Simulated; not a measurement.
# Ba2F6RhNa, r2SCANh: a self-consistent calculation at fixed positions

Program: an electronic-structure code (development build), plane waves with its own PAW datasets. The cell is a known structure type with other elements put in, then strained and with its atoms displaced. It was generated, and needn't be a real material.

## Input

Lengths are in Å, energies in eV and positions fractional. Keys for the starting density, mixing and convergence are left out.

```yaml
crystal:
  lattice:
    - [0.003203, 4.175554, 4.238172]
    - [4.237027, -0.020099, 4.261475]
    - [4.245745, 4.207576, -0.028818]
  atoms:
    - { symbol: Ba, position: [0.219406, 0.274672, 0.244956] }
    - { symbol: Ba, position: [0.791073, 0.717339, 0.775177] }
    - { symbol: F, position: [0.769393, 0.24009, 0.222452] }
    - { symbol: F, position: [0.239876, 0.768459, 0.230185] }
    - { symbol: F, position: [0.227346, 0.77867, 0.760999] }
    - { symbol: F, position: [0.779975, 0.249404, 0.741384] }
    - { symbol: F, position: [0.232156, 0.251308, 0.76614] }
    - { symbol: F, position: [0.7625, 0.756095, 0.254369] }
    - { symbol: Rh, position: [0.006516, 0.00495, 0.960204] }
    - { symbol: Na, position: [0.515951, 0.478664, 0.536586] }
kpoints:
  mp_grid: { grid: [2, 2, 2], shift: [0, 0, 0] }
magnetization:
  spin_polarized: false
scf:
  occupations: { method: methfessel_paxton, width: 0.0143 }
hamiltonian:
  pseudopotentials: { kind: paw }
  xc: r2scanh
basis:
  ecutwfc: 500
```

## Result

The hybrid ran on the mesh above. Its free energy and density were then corrected to a 4×4×4 mesh, by adding the change that an r2SCAN run showed between the two meshes.

- Free energy: -24698.2222 eV per cell, -2469.8222 eV per atom (its zero depends on the PAW datasets)
- Valence electrons: 88
- k-points at the start of the run: 8
- Spin: not polarised

Electrons near each atom are the smooth valence density's integral over a sphere (radii in Å: Ba 1.40, F 0.96, Rh 1.40, Na 1.40). The spheres may overlap, only waves up to 11 Å⁻¹ are summed, and the values aren't ionic charges.

| Atom | Electrons |
|---|---|
| Ba 1 | 7.31 |
| Ba 2 | 7.33 |
| F 3 | 6.75 |
| F 4 | 6.74 |
| F 5 | 6.87 |
| F 6 | 6.85 |
| F 7 | 6.79 |
| F 8 | 6.76 |
| Rh 9 | 17.15 |
| Na 10 | 8.72 |

Long-wave Fourier components of the smooth valence density, as its integral over the cell times exp(-iG·r), in electrons:

| h k l | d, Å | Re | Im |
|---|---|---|---|
| 0 0 1 | 4.917 | 9.75 | 5.19 |
| 0 1 0 | 4.903 | 6.63 | -1.62 |
| 1 1 1 | 4.872 | 8.12 | 3.98 |
| 1 0 0 | 4.867 | 13.7 | 0.08 |
| 1 1 0 | 4.264 | 22.1 | -2.61 |
| 0 1 1 | 4.240 | 22.6 | 2.00 |
| 1 0 1 | 4.201 | 22.6 | 1.20 |
| 0 1 -1 | 3.011 | 12.2 | -0.10 |
| 1 0 -1 | 3.008 | 13.0 | -4.14 |
| 1 2 1 | 3.005 | 13.4 | 1.57 |
| 1 1 2 | 2.989 | 11.7 | -1.89 |
| 1 -1 0 | 2.980 | 13.0 | -2.24 |
| 2 1 1 | 2.974 | 12.5 | 0.62 |
| 1 1 -1 | 2.577 | 2.08 | -4.64 |

This state isn't known to be the ground state.
